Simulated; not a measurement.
# Ba2Ir2In8, a composed functional: a self-consistent calculation at fixed positions

Program: an electronic-structure code (development build), plane waves with its own PAW datasets. The cell is strained, with displaced atoms. It was generated, and needn't be a real material.

## Input

Lengths are in Å, energies in eV and positions fractional. Keys for the starting density, mixing and convergence are left out.

```yaml
crystal:
  lattice:
    - [8.636777, -0.012885, -0.084013]
    - [-0.006554, 4.386087, 0.034153]
    - [-0.076861, 0.061428, 7.97846]
  atoms:
    - { symbol: Ba, position: [0.252401, 0.993796, 0.604422] }
    - { symbol: Ba, position: [0.75046, 0.018296, 0.388819] }
    - { symbol: Ir, position: [0.259309, 0.011141, 0.191365] }
    - { symbol: Ir, position: [0.751448, 0.002202, 0.813104] }
    - { symbol: In, position: [0.063194, 0.48758, 0.290882] }
    - { symbol: In, position: [0.436567, 0.489224, 0.296148] }
    - { symbol: In, position: [0.568494, 0.503922, 0.702439] }
    - { symbol: In, position: [0.9312, 0.49752, 0.70506] }
    - { symbol: In, position: [0.248439, 0.505208, 0.949622] }
    - { symbol: In, position: [0.748787, 0.484691, 0.042508] }
    - { symbol: In, position: [0.992674, 0.987791, 0.003823] }
    - { symbol: In, position: [0.495931, 0.008136, 0.994837] }
kpoints:
  mp_grid: { grid: [2, 4, 3], shift: [0.0, 0.0, 0.5] }
magnetization:
  spin_polarized: false
scf:
  occupations: { method: fermi_dirac }
  lower_state_search: "off"
hamiltonian:
  pseudopotentials: { kind: paw }
  xc: { exchange: r2scan, correlation: pbesol }
basis:
  ecutwfc: 500
```

## Result

- Free energy: -80844.5062 eV per cell, -6737.0422 eV per atom (its zero depends on the PAW datasets)
- Energy extrapolated to zero smearing: -80844.4247 eV per cell
- Valence electrons: 158
- k-points at the start of the run: 14
- Spin: not polarised

Electrons near each atom are the smooth valence density's integral over a sphere (radii in Å: Ba 1.40, Ir 1.40, In 1.40). The spheres may overlap, only waves up to 11 Å⁻¹ are summed, and the values aren't ionic charges.

| Atom | Electrons |
|---|---|
| Ba 1 | 7.40 |
| Ba 2 | 7.41 |
| Ir 3 | 16.03 |
| Ir 4 | 16.08 |
| In 5 | 11.46 |
| In 6 | 11.49 |
| In 7 | 11.48 |
| In 8 | 11.47 |
| In 9 | 11.50 |
| In 10 | 11.54 |
| In 11 | 11.60 |
| In 12 | 11.59 |

Long-wave Fourier components of the smooth valence density, as its integral over the cell times exp(-iG·r), in electrons:

| h k l | d, Å | Re | Im |
|---|---|---|---|
| 1 0 0 | 8.636 | -0.88 | 1.01 |
| 0 0 1 | 7.977 | 31.9 | 0.11 |
| 1 0 -1 | 5.917 | 29.4 | 0.40 |
| 1 0 1 | 5.804 | -28.7 | 0.86 |
| 0 1 0 | 4.386 | -1.46 | -3.26 |
| 2 0 0 | 4.318 | -11.2 | 3.08 |
| 0 0 2 | 3.988 | -13.5 | 0.99 |
| 1 -1 0 | 3.915 | -1.40 | -1.15 |
| 1 1 0 | 3.906 | -0.06 | 0.45 |
| 0 1 1 | 3.868 | 9.59 | -0.66 |
| 2 0 -1 | 3.828 | -8.66 | 2.40 |
| 0 1 -1 | 3.818 | 15.1 | 0.47 |
| 2 0 1 | 3.767 | -6.69 | 0.28 |
| 1 0 -2 | 3.648 | 7.84 | 0.91 |

This state isn't known to be the ground state.
